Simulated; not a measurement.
# Se4Au2As4O2, PBE: a self-consistent calculation at fixed positions

Program: an electronic-structure code (development build), plane waves with its own PAW datasets. The cell is a known structure type with other elements put in, at an estimated volume. It was generated, and needn't be a real material.

## Input

Lengths are in Å, energies in eV and positions fractional. Keys for the starting density, mixing and convergence are left out.

```yaml
crystal:
  lattice:
    - [0.0, 4.169233, 0.0]
    - [7.439285, -2.084617, 0.0]
    - [-0.98746, 2.084617, -7.390663]
  atoms:
    - { symbol: Se, position: [0.13227, 0.95199, 0.68745] }
    - { symbol: Se, position: [0.86773, 0.04801, 0.31255] }
    - { symbol: Se, position: [0.17372, 0.61602, 0.26858] }
    - { symbol: Se, position: [0.82628, 0.38398, 0.73142] }
    - { symbol: Au, position: [0.41175, 0.6975, 0.874] }
    - { symbol: Au, position: [0.58825, 0.3025, 0.126] }
    - { symbol: As, position: [0.1488, 0.2684, 0.9708] }
    - { symbol: As, position: [0.8512, 0.7316, 0.0292] }
    - { symbol: As, position: [0.5492, 0.6454, 0.547] }
    - { symbol: As, position: [0.4508, 0.3546, 0.453] }
    - { symbol: O, position: [0.28, 0.929, 0.369] }
    - { symbol: O, position: [0.72, 0.071, 0.631] }
kpoints:
  mp_grid: { grid: [5, 3, 3], shift: [0.0, 0.0, 0.0] }
magnetization:
  spin_polarized: false
scf:
  occupations: { method: fermi_dirac }
  lower_state_search: "off"
hamiltonian:
  pseudopotentials: { kind: paw }
  xc: pbe
basis:
  ecutwfc: 420
```

## Result

- Free energy: -68723.6035 eV per cell, -5726.9670 eV per atom (its zero depends on the PAW datasets)
- Energy extrapolated to zero smearing: -68723.4965 eV per cell
- Valence electrons: 174
- k-points at the start of the run: 23
- Spin: not polarised

Electrons near each atom are the smooth valence density's integral over a sphere (radii in Å: Se 1.40, Au 1.40, As 1.40, O 0.95). The spheres may overlap, only waves up to 11 Å⁻¹ are summed, and the values aren't ionic charges.

| Atom | Electrons |
|---|---|
| Se 1 | 14.60 |
| Se 2 | 14.60 |
| Se 3 | 14.74 |
| Se 4 | 14.74 |
| Au 5 | 18.08 |
| Au 6 | 18.08 |
| As 7 | 14.06 |
| As 8 | 14.06 |
| As 9 | 14.19 |
| As 10 | 14.19 |
| O 11 | 5.38 |
| O 12 | 5.38 |

Long-wave Fourier components of the smooth valence density, as its integral over the cell times exp(-iG·r), in electrons:

| h k l | d, Å | Re | Im |
|---|---|---|---|
| 0 0 1 | 7.391 | 2.60 | 0.00 |
| 0 1 0 | 7.374 | -14.8 | 0.00 |
| 0 1 -1 | 5.604 | -0.77 | 0.00 |
| 0 1 1 | 4.905 | -17.6 | 0.00 |
| 1 0 0 | 3.908 | -5.93 | 0.00 |
| 1 -1 1 | 3.908 | -5.94 | 0.00 |
| 1 0 1 | 3.837 | 10.8 | 0.00 |
| 1 -1 0 | 3.837 | 10.8 | 0.00 |
| 0 0 2 | 3.695 | -2.13 | 0.00 |
| 0 2 0 | 3.687 | -20.3 | 0.00 |
| 0 1 -2 | 3.494 | -2.48 | 0.00 |
| 0 2 -1 | 3.489 | -28.4 | 0.00 |
| 1 0 -1 | 3.167 | 11.1 | 0.00 |
| 1 -1 2 | 3.167 | 11.1 | 0.00 |

This state isn't known to be the ground state.
